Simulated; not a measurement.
# Si4Ta4Ir4, BLYP: a self-consistent calculation at fixed positions

Program: an electronic-structure code (development build), plane waves with its own PAW datasets. The cell is strained, with displaced atoms. It was generated, and needn't be a real material.

## Input

Lengths are in Å, energies in eV and positions fractional. Keys for the starting density, mixing and convergence are left out.

```yaml
crystal:
  lattice:
    - [5.977042, 0.01467, -0.051007]
    - [0.008706, 3.776486, -0.041002]
    - [-0.058094, -0.07869, 7.456431]
  atoms:
    - { symbol: Si, position: [0.731937, 0.252719, 0.388187] }
    - { symbol: Si, position: [0.766494, 0.745323, 0.870752] }
    - { symbol: Si, position: [0.235142, 0.256933, 0.117374] }
    - { symbol: Si, position: [0.258453, 0.756139, 0.622233] }
    - { symbol: Ta, position: [0.974872, 0.267315, 0.670973] }
    - { symbol: Ta, position: [0.5339, 0.759359, 0.173684] }
    - { symbol: Ta, position: [0.496668, 0.246532, 0.821868] }
    - { symbol: Ta, position: [0.021494, 0.756373, 0.334556] }
    - { symbol: Ir, position: [0.352244, 0.268599, 0.443178] }
    - { symbol: Ir, position: [0.129005, 0.751376, 0.941109] }
    - { symbol: Ir, position: [0.862916, 0.246849, 0.068644] }
    - { symbol: Ir, position: [0.663856, 0.744836, 0.569413] }
kpoints:
  mp_grid: { grid: [3, 5, 3], shift: [0.0, 0.5, 0.0] }
magnetization:
  spin_polarized: false
scf:
  occupations: { method: fermi_dirac }
hamiltonian:
  pseudopotentials: { kind: paw }
  xc: blyp
basis:
  ecutwfc: 420
```

## Result

- Free energy: -90229.4449 eV per cell, -7519.1204 eV per atom (its zero depends on the PAW datasets)
- Energy extrapolated to zero smearing: -90229.3777 eV per cell
- Valence electrons: 136
- k-points at the start of the run: 23
- Spin: not polarised

Electrons near each atom are the smooth valence density's integral over a sphere (radii in Å: Si 1.40, Ta 1.40, Ir 1.40). The spheres may overlap, only waves up to 11 Å⁻¹ are summed, and the values aren't ionic charges.

| Atom | Electrons |
|---|---|
| Si 1 | 4.58 |
| Si 2 | 4.75 |
| Si 3 | 4.47 |
| Si 4 | 4.40 |
| Ta 5 | 11.49 |
| Ta 6 | 11.31 |
| Ta 7 | 11.38 |
| Ta 8 | 11.40 |
| Ir 9 | 16.54 |
| Ir 10 | 16.60 |
| Ir 11 | 16.59 |
| Ir 12 | 16.66 |

Long-wave Fourier components of the smooth valence density, as the integral over the cell of the density times exp(-iG·r), in electrons:

| h k l | d, Å | Re | Im |
|---|---|---|---|
| 0 0 1 | 7.454 | -1.19 | 0.94 |
| 1 0 0 | 5.976 | 3.47 | 3.62 |
| 1 0 -1 | 4.700 | 14.8 | 0.88 |
| 1 0 1 | 4.626 | 11.8 | -0.09 |
| 0 1 0 | 3.776 | -1.46 | 0.10 |
| 0 0 2 | 3.727 | 15.6 | -2.32 |
| 0 1 -1 | 3.398 | -2.75 | 1.42 |
| 0 1 1 | 3.340 | 7.16 | -0.43 |
| 1 1 0 | 3.199 | -1.31 | 2.25 |
| 1 0 -2 | 3.186 | -18.9 | -1.97 |
| 1 -1 0 | 3.186 | 1.43 | -0.93 |
| 1 0 2 | 3.140 | 24.0 | -1.98 |
| 2 0 0 | 2.988 | 11.0 | -1.61 |
| 1 1 -1 | 2.968 | 23.6 | -0.14 |

This state isn't known to be the ground state.
